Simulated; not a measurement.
# Sr2ZnN2, r2SCAN: a self-consistent calculation at fixed positions

Program: an electronic-structure code (development build), plane waves with its own PAW datasets. The cell is a slab in vacuum. It was generated, and needn't be a real material.

## Input

Lengths are in Å, energies in eV and positions fractional. Keys for the starting density, mixing and convergence are left out.

```yaml
crystal:
  lattice:
    - [3.909641, 0.0, 0.0]
    - [-0.263012, 3.817407, 0.0]
    - [0.0, 0.0, 21.43531238]
  atoms:
    - { symbol: Sr, position: [0.558741, 0.58547, 0.48741021] }
    - { symbol: Sr, position: [0.035721, 0.100481, 0.58983045] }
    - { symbol: Zn, position: [0.056316, 0.07183, 0.40084402] }
    - { symbol: "N", position: [0.556719, 0.603632, 0.59915598] }
    - { symbol: "N", position: [0.053083, 0.087896, 0.47698301] }
kpoints:
  mp_grid: { grid: [5, 5, 1], shift: [0.5, 0.0, 0.0] }
magnetization:
  spin_polarized: false
scf:
  occupations: { method: fermi_dirac }
hamiltonian:
  pseudopotentials: { kind: paw }
  xc: r2scan
basis:
  ecutwfc: 500
efield:
  axis: 3
  dipole_correction: true
```

## Result

- Free energy: -11204.7355 eV per cell, -2240.9471 eV per atom (its zero depends on the PAW datasets)
- Energy extrapolated to zero smearing: -11204.6458 eV per cell
- Valence electrons: 42
- k-points at the start of the run: 13
- Spin: not polarised

Electrons near each atom are the smooth valence density's integral over a sphere (radii in Å: Sr 1.40, Zn 1.40, N 1.02). The spheres may overlap, only waves up to 11 Å⁻¹ are summed, and the values aren't ionic charges.

| Atom | Electrons |
|---|---|
| Sr 1 | 8.18 |
| Sr 2 | 8.12 |
| Zn 3 | 11.88 |
| N 4 | 4.58 |
| N 5 | 4.99 |

Long-wave Fourier components of the smooth valence density, as its integral over the cell times exp(-iG·r), in electrons:

| h k l | d, Å | Re | Im |
|---|---|---|---|
| 0 0 1 | 21.435 | -36.7 | -0.27 |
| 0 0 2 | 10.718 | 23.0 | 0.74 |
| 0 0 3 | 7.145 | -6.86 | -1.54 |
| 0 0 4 | 5.359 | -5.75 | 2.56 |
| 0 0 5 | 4.287 | 11.0 | -3.54 |
| 1 0 0 | 3.900 | 9.05 | -2.32 |
| 1 0 1 | 3.837 | -9.29 | -2.74 |
| 1 0 -1 | 3.837 | -5.12 | 6.30 |
| 0 1 0 | 3.817 | 8.27 | -4.15 |
| 0 1 1 | 3.758 | -8.66 | -1.13 |
| 0 1 -1 | 3.758 | -4.46 | 7.75 |
| 1 0 2 | 3.665 | 5.70 | 6.72 |
| 1 0 -2 | 3.665 | -0.89 | -7.46 |
| 0 1 2 | 3.596 | 5.38 | 5.86 |

This state isn't known to be the ground state.
